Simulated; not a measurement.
# Cu2Sb4, PBEsol: a self-consistent calculation at fixed positions

Program: an electronic-structure code (development build), plane waves with its own PAW datasets. The cell is a known structure type with other elements put in, at an estimated volume. It was generated, and needn't be a real material.

## Input

Lengths are in Å, energies in eV and positions fractional. Keys for the starting density, mixing and convergence are left out.

```yaml
crystal:
  lattice:
    - [3.26528789, 3.26528789, 6.53057578]
    - [6.53057578, 3.26528789, 3.26528789]
    - [3.26528789, 6.53057578, 3.26528789]
  atoms:
    - { symbol: Cu, position: [0.0, 0.0, 0.0], spin: 1, spin_axis: [0.40825, 0.8165, 0.40825] }
    - { symbol: Cu, position: [0.5, 0.5, 0.5], spin: 1, spin_axis: [0.40825, 0.8165, 0.40825] }
    - { symbol: Sb, position: [0.125, 0.125, 0.125] }
    - { symbol: Sb, position: [0.625, 0.625, 0.625] }
    - { symbol: Sb, position: [0.375, 0.375, 0.375] }
    - { symbol: Sb, position: [0.875, 0.875, 0.875] }
kpoints:
  mp_grid: { grid: [5, 5, 5], shift: [0.5, 0.5, 0.5] }
magnetization:
  noncollinear: true
  spin_orbit: false
scf:
  occupations: { method: fermi_dirac }
hamiltonian:
  pseudopotentials: { kind: paw }
  xc: pbesol
basis:
  ecutwfc: 420
```

## Result

- Free energy: -38809.0831 eV per cell, -6468.1805 eV per atom (its zero depends on the PAW datasets)
- Energy extrapolated to zero smearing: -38809.0359 eV per cell
- Valence electrons: 98
- k-points at the start of the run: 19
- Spin: spinor wavefunctions, with every site's spin moment under 0.01 μB

Electrons near each atom are the smooth valence density's integral over a sphere (radii in Å: Cu 1.40, Sb 1.40). The spheres may overlap, only waves up to 11 Å⁻¹ are summed, and the values aren't ionic charges.

| Atom | Electrons |
|---|---|
| Cu 1 | 18.39 |
| Cu 2 | 18.39 |
| Sb 3 | 13.04 |
| Sb 4 | 13.04 |
| Sb 5 | 13.04 |
| Sb 6 | 13.04 |

Long-wave Fourier components of the smooth valence density, as its integral over the cell times exp(-iG·r), in electrons:

| h k l | d, Å | Re | Im |
|---|---|---|---|
| 0 1 1 | 3.770 | 31.8 | 0.00 |
| 1 0 1 | 3.770 | 31.8 | 0.00 |
| 1 1 0 | 3.770 | 31.8 | 0.00 |
| 2 2 2 | 3.770 | 31.8 | 0.00 |
| 2 1 1 | 3.265 | -7.64 | 0.00 |
| 1 1 2 | 3.265 | -7.64 | 0.00 |
| 1 2 1 | 3.265 | -7.64 | 0.00 |
| 3 2 3 | 2.309 | 52.7 | 0.00 |
| 3 3 2 | 2.309 | 52.7 | 0.00 |
| 0 1 -1 | 2.309 | 52.7 | 0.00 |
| 1 0 -1 | 2.309 | 52.7 | 0.00 |
| 1 -1 0 | 2.309 | 52.7 | 0.00 |
| 2 3 3 | 2.309 | 52.7 | 0.00 |
| 4 3 3 | 1.969 | 22.3 | 0.00 |

This state isn't known to be the ground state.
